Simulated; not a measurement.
# B2In2, a composed functional: a self-consistent calculation at fixed positions

Program: an electronic-structure code (development build), plane waves with its own PAW datasets. The cell is a known structure type with other elements put in, then strained and with its atoms displaced. It was generated, and needn't be a real material.

## Input

Lengths are in Å, energies in eV and positions fractional. Keys for the starting density, mixing and convergence are left out.

```yaml
crystal:
  lattice:
    - [4.138781, -0.049892, -0.105578]
    - [-0.049892, 4.194804, -0.072478]
    - [-0.101244, -0.069503, 4.027371]
  atoms:
    - { symbol: B, position: [0.017019, 0.525045, 0.498995] }
    - { symbol: B, position: [0.487264, 0.989724, 0.499961] }
    - { symbol: In, position: [0.032543, 0.981489, 0.011808] }
    - { symbol: In, position: [0.483224, 0.531417, 0.993995] }
kpoints:
  mp_grid: { grid: [4, 4, 5], shift: [0.5, 0.5, 0.0] }
magnetization:
  spin_polarized: false
scf:
  occupations: { method: fermi_dirac }
  lower_state_search: "off"
hamiltonian:
  pseudopotentials: { kind: paw }
  xc: { exchange: rpw86, correlation: none }
basis:
  ecutwfc: 420
```

## Result

- Free energy: -11449.6709 eV per cell, -2862.4177 eV per atom (its zero depends on the PAW datasets)
- Energy extrapolated to zero smearing: -11449.6357 eV per cell
- Valence electrons: 32
- k-points at the start of the run: 40
- Spin: not polarised

Electrons near each atom are the smooth valence density's integral over a sphere (radii in Å: B 1.15, In 1.40). The spheres may overlap, only waves up to 11 Å⁻¹ are summed, and the values aren't ionic charges.

| Atom | Electrons |
|---|---|
| B 1 | 2.26 |
| B 2 | 2.26 |
| In 3 | 11.51 |
| In 4 | 11.50 |

Long-wave Fourier components of the smooth valence density, as its integral over the cell times exp(-iG·r), in electrons:

| h k l | d, Å | Re | Im |
|---|---|---|---|
| 0 1 0 | 4.192 | 0.14 | 3.37 |
| 1 0 0 | 4.134 | -0.15 | -3.25 |
| 0 0 1 | 4.022 | 14.7 | -0.35 |
| 1 -1 0 | 2.981 | 11.6 | -0.22 |
| 1 0 -1 | 2.959 | -0.04 | -1.24 |
| 0 1 -1 | 2.955 | 0.06 | 2.87 |
| 1 1 0 | 2.907 | 12.1 | -1.17 |
| 0 1 1 | 2.852 | 0.07 | 1.22 |
| 1 0 1 | 2.812 | -0.20 | -2.78 |
| 1 1 -1 | 2.427 | 13.8 | -0.98 |
| 1 -1 -1 | 2.409 | 13.3 | 0.16 |
| 1 -1 1 | 2.382 | 12.7 | -0.25 |
| 1 1 1 | 2.291 | 12.6 | -1.30 |
| 0 2 0 | 2.096 | 10.6 | -0.87 |

This state isn't known to be the ground state.
